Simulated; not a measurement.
# Ge6Zr10, a composed functional: a self-consistent calculation at fixed positions

Program: an electronic-structure code (development build), plane waves with its own PAW datasets. The cell is a known structure type with other elements put in, at an estimated volume. It was generated, and needn't be a real material.

## Input

Lengths are in Å, energies in eV and positions fractional. Keys for the starting density, mixing and convergence are left out.

```yaml
crystal:
  lattice:
    - [0.0, 6.893063, 0.0]
    - [6.893063, 0.0, 0.0]
    - [3.446531, 3.446531, -6.273391]
  atoms:
    - { symbol: Ge, position: [0.25, 0.25, 0.5] }
    - { symbol: Ge, position: [0.75, 0.75, 0.5] }
    - { symbol: Ge, position: [0.875, 0.375, 0.0] }
    - { symbol: Ge, position: [0.375, 0.125, 0.0] }
    - { symbol: Ge, position: [0.125, 0.625, 0.0] }
    - { symbol: Ge, position: [0.625, 0.875, 0.0] }
    - { symbol: Zr, position: [0.84, 0.34, 0.7] }
    - { symbol: Zr, position: [0.34, 0.46, 0.7] }
    - { symbol: Zr, position: [0.46, 0.96, 0.7] }
    - { symbol: Zr, position: [0.96, 0.84, 0.7] }
    - { symbol: Zr, position: [0.66, 0.54, 0.3] }
    - { symbol: Zr, position: [0.16, 0.66, 0.3] }
    - { symbol: Zr, position: [0.04, 0.16, 0.3] }
    - { symbol: Zr, position: [0.54, 0.04, 0.3] }
    - { symbol: Zr, position: [0.0, 0.0, 0.0] }
    - { symbol: Zr, position: [0.5, 0.5, 0.0] }
kpoints:
  mp_grid: { grid: [3, 3, 3], shift: [0.0, 0.0, 0.0] }
magnetization:
  spin_polarized: false
scf:
  occupations: { method: gaussian, width: 0.1443 }
  lower_state_search: "off"
hamiltonian:
  pseudopotentials: { kind: paw }
  xc: { exchange: rpw86, correlation: pbe }
basis:
  ecutwfc: 420
```

## Result

- Free energy: -68195.6241 eV per cell, -4262.2265 eV per atom (its zero depends on the PAW datasets)
- Energy extrapolated to zero smearing: -68195.5336 eV per cell
- Valence electrons: 204
- k-points at the start of the run: 6
- Spin: not polarised

Electrons near each atom are the smooth valence density's integral over a sphere (radii in Å: Ge 1.40, Zr 1.40). The spheres may overlap, only waves up to 11 Å⁻¹ are summed, and the values aren't ionic charges.

| Atom | Electrons |
|---|---|
| Ge 1 | 13.33 |
| Ge 2 | 13.33 |
| Ge 3 | 13.49 |
| Ge 4 | 13.49 |
| Ge 5 | 13.49 |
| Ge 6 | 13.49 |
| Zr 7 | 10.18 |
| Zr 8 | 10.18 |
| Zr 9 | 10.18 |
| Zr 10 | 10.18 |
| Zr 11 | 10.18 |
| Zr 12 | 10.18 |
| Zr 13 | 10.18 |
| Zr 14 | 10.18 |
| Zr 15 | 10.34 |
| Zr 16 | 10.34 |

Long-wave Fourier components of the smooth valence density, as its integral over the cell times exp(-iG·r), in electrons:

| h k l | d, Å | Re | Im |
|---|---|---|---|
| 0 0 1 | 6.273 | 20.6 | 0.00 |
| 1 1 1 | 4.874 | 8.26 | 0.00 |
| 1 -1 0 | 4.874 | 8.26 | 0.00 |
| 1 1 0 | 3.849 | -26.1 | 0.00 |
| 1 1 2 | 3.849 | -26.1 | 0.00 |
| 1 -1 1 | 3.849 | -26.1 | 0.00 |
| 1 -1 -1 | 3.849 | -26.1 | 0.00 |
| 0 2 1 | 3.446 | -5.52 | 0.00 |
| 2 0 1 | 3.446 | -5.52 | 0.00 |
| 0 0 2 | 3.137 | 31.9 | 0.00 |
| 0 2 0 | 3.021 | 3.09 | 0.00 |
| 0 2 2 | 3.021 | 3.09 | 0.00 |
| 2 0 0 | 3.021 | 3.09 | 0.00 |
| 2 0 2 | 3.021 | 3.09 | 0.00 |

This state isn't known to be the ground state.
